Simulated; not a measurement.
# Li4O8S2, r2SCAN: a self-consistent calculation at fixed positions

Program: an electronic-structure code (development build), plane waves with its own PAW datasets. The cell is a crystal's, with a point defect. It was generated, and needn't be a real material.

## Input

Lengths are in Å, energies in eV and positions fractional. Keys for the starting density, mixing and convergence are left out.

```yaml
crystal:
  lattice:
    - [2.652168, 4.066543, 0.021267]
    - [2.716147, -4.109655, -0.018991]
    - [-0.002567, -0.0306, -6.036187]
  atoms:
    - { symbol: Li, position: [0.478643, 0.533802, 0.991567] }
    - { symbol: Li, position: [0.48335, 0.484694, 0.506859] }
    - { symbol: Li, position: [0.19945, 0.847419, 0.750421] }
    - { symbol: Li, position: [0.780739, 0.19156, 0.245769] }
    - { symbol: O, position: [0.866844, 0.138185, 0.761481] }
    - { symbol: S, position: [0.113584, 0.828819, 0.217556] }
    - { symbol: O, position: [0.2375, 0.785343, 0.441394] }
    - { symbol: S, position: [0.751081, 0.26127, 0.945203] }
    - { symbol: O, position: [0.69622, 0.2093, 0.547338] }
    - { symbol: O, position: [0.256616, 0.729494, 0.030656] }
    - { symbol: O, position: [0.738203, 0.833554, 0.761731] }
    - { symbol: O, position: [0.314914, 0.256113, 0.247822] }
    - { symbol: O, position: [0.794867, 0.781529, 0.245741] }
    - { symbol: O, position: [0.217468, 0.322315, 0.75939] }
kpoints:
  mp_grid: { grid: [4, 4, 3], shift: [0.5, 0.0, 0.5] }
magnetization:
  spin_polarized: false
scf:
  occupations: { method: gaussian, width: 0.1467 }
  lower_state_search: "off"
hamiltonian:
  pseudopotentials: { kind: paw }
  xc: r2scan
basis:
  ecutwfc: 500
```

## Result

- Free energy: -7167.5594 eV per cell, -511.9685 eV per atom (its zero depends on the PAW datasets)
- Energy extrapolated to zero smearing: -7167.5588 eV per cell
- Valence electrons: 72
- k-points at the start of the run: 24
- Spin: not polarised

Electrons near each atom are the smooth valence density's integral over a sphere (radii in Å: Li 1.40, O 0.95, S 1.32). The spheres may overlap, only waves up to 11 Å⁻¹ are summed, and the values aren't ionic charges.

| Atom | Electrons |
|---|---|
| Li 1 | 4.36 |
| Li 2 | 3.42 |
| Li 3 | 3.41 |
| Li 4 | 3.94 |
| O 5 | 6.08 |
| S 6 | 8.52 |
| O 7 | 5.89 |
| S 8 | 6.60 |
| O 9 | 5.51 |
| O 10 | 5.93 |
| O 11 | 5.77 |
| O 12 | 5.57 |
| O 13 | 5.92 |
| O 14 | 5.57 |

Long-wave Fourier components of the smooth valence density, as the integral over the cell of the density times exp(-iG·r), in electrons:

| h k l | d, Å | Re | Im |
|---|---|---|---|
| 0 0 1 | 6.036 | 1.78 | 1.17 |
| 0 1 0 | 4.520 | 5.25 | 0.25 |
| 1 0 0 | 4.455 | 1.17 | -0.56 |
| 1 -1 0 | 4.088 | -1.04 | 3.89 |
| 0 1 1 | 3.626 | 5.09 | 3.74 |
| 0 1 -1 | 3.610 | -9.91 | 1.37 |
| 1 0 -1 | 3.595 | 7.90 | -2.90 |
| 1 0 1 | 3.574 | -4.58 | 0.01 |
| 1 -1 -1 | 3.400 | 13.5 | 3.93 |
| 1 -1 1 | 3.369 | -10.2 | 2.33 |
| 0 0 2 | 3.018 | -10.1 | 0.96 |
| 1 1 0 | 2.684 | 10.6 | 9.03 |
| 0 1 2 | 2.515 | -9.14 | 4.03 |
| 1 0 -2 | 2.506 | -9.93 | -5.18 |

This state isn't known to be the ground state.
